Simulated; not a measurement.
# Sr2InTaO6, PBE: a self-consistent calculation at fixed positions

Program: an electronic-structure code (development build), plane waves with its own PAW datasets. The cell matches entry 1544361 of the Crystallography Open Database, at 1.016 times its volume per atom.

## Input

Lengths are in Å, energies in eV and positions fractional. Keys for the starting density, mixing and convergence are left out.

```yaml
crystal:
  lattice:
    - [0.0, 5.809983, 0.0]
    - [5.809983, 0.0, 0.0]
    - [2.904992, 2.904992, -4.118911]
  atoms:
    - { symbol: Sr, position: [0.75, 0.25, 0.5] }
    - { symbol: Sr, position: [0.25, 0.75, 0.5] }
    - { symbol: In, position: [0.0, 0.0, 0.0] }
    - { symbol: Ta, position: [0.5, 0.5, 0.0] }
    - { symbol: O, position: [0.2641, 0.2641, 0.4718] }
    - { symbol: O, position: [0.7359, 0.7359, 0.5282] }
    - { symbol: O, position: [0.28, 0.2229, 0.0] }
    - { symbol: O, position: [0.2229, 0.72, 0.0] }
    - { symbol: O, position: [0.72, 0.7771, 0.0] }
    - { symbol: O, position: [0.7771, 0.28, 0.0] }
kpoints:
  mp_grid: { grid: [4, 4, 5], shift: [0.0, 0.0, 0.5] }
magnetization:
  spin_polarized: false
scf:
  occupations: { method: fermi_dirac }
  lower_state_search: "off"
hamiltonian:
  pseudopotentials: { kind: paw }
  xc: pbe
basis:
  ecutwfc: 420
```

## Result

- Free energy: -26034.5384 eV per cell, -2603.4538 eV per atom (its zero depends on the PAW datasets)
- Energy extrapolated to zero smearing: -26034.5384 eV per cell
- Valence electrons: 82
- k-points at the start of the run: 42
- Spin: not polarised

Electrons near each atom are the smooth valence density's integral over a sphere (radii in Å: Sr 1.40, In 1.40, Ta 1.40, O 0.95). The spheres may overlap, only waves up to 11 Å⁻¹ are summed, and the values aren't ionic charges.

| Atom | Electrons |
|---|---|
| Sr 1 | 7.98 |
| Sr 2 | 7.98 |
| In 3 | 11.90 |
| Ta 4 | 11.75 |
| O 5 | 5.74 |
| O 6 | 5.74 |
| O 7 | 5.72 |
| O 8 | 5.72 |
| O 9 | 5.72 |
| O 10 | 5.72 |

Long-wave Fourier components of the smooth valence density, as the integral over the cell of the density times exp(-iG·r), in electrons:

| h k l | d, Å | Re | Im |
|---|---|---|---|
| 0 1 0 | 4.748 | -0.51 | 0.00 |
| 0 1 1 | 4.748 | -0.51 | 0.00 |
| 1 0 0 | 4.748 | -0.51 | 0.00 |
| 1 0 1 | 4.748 | -0.51 | 0.00 |
| 0 0 1 | 4.119 | 16.1 | 0.00 |
| 1 1 1 | 4.108 | 15.2 | 0.00 |
| 1 -1 0 | 4.108 | 15.2 | 0.00 |
| 1 1 0 | 2.909 | 13.1 | 0.00 |
| 1 1 2 | 2.909 | 13.1 | 0.00 |
| 1 -1 1 | 2.909 | 13.1 | 0.00 |
| 1 -1 -1 | 2.909 | 13.1 | 0.00 |
| 0 2 1 | 2.905 | 14.6 | 0.00 |
| 2 0 1 | 2.905 | 14.6 | 0.00 |
| 0 1 2 | 2.483 | 3.26 | 0.00 |

This state isn't known to be the ground state.
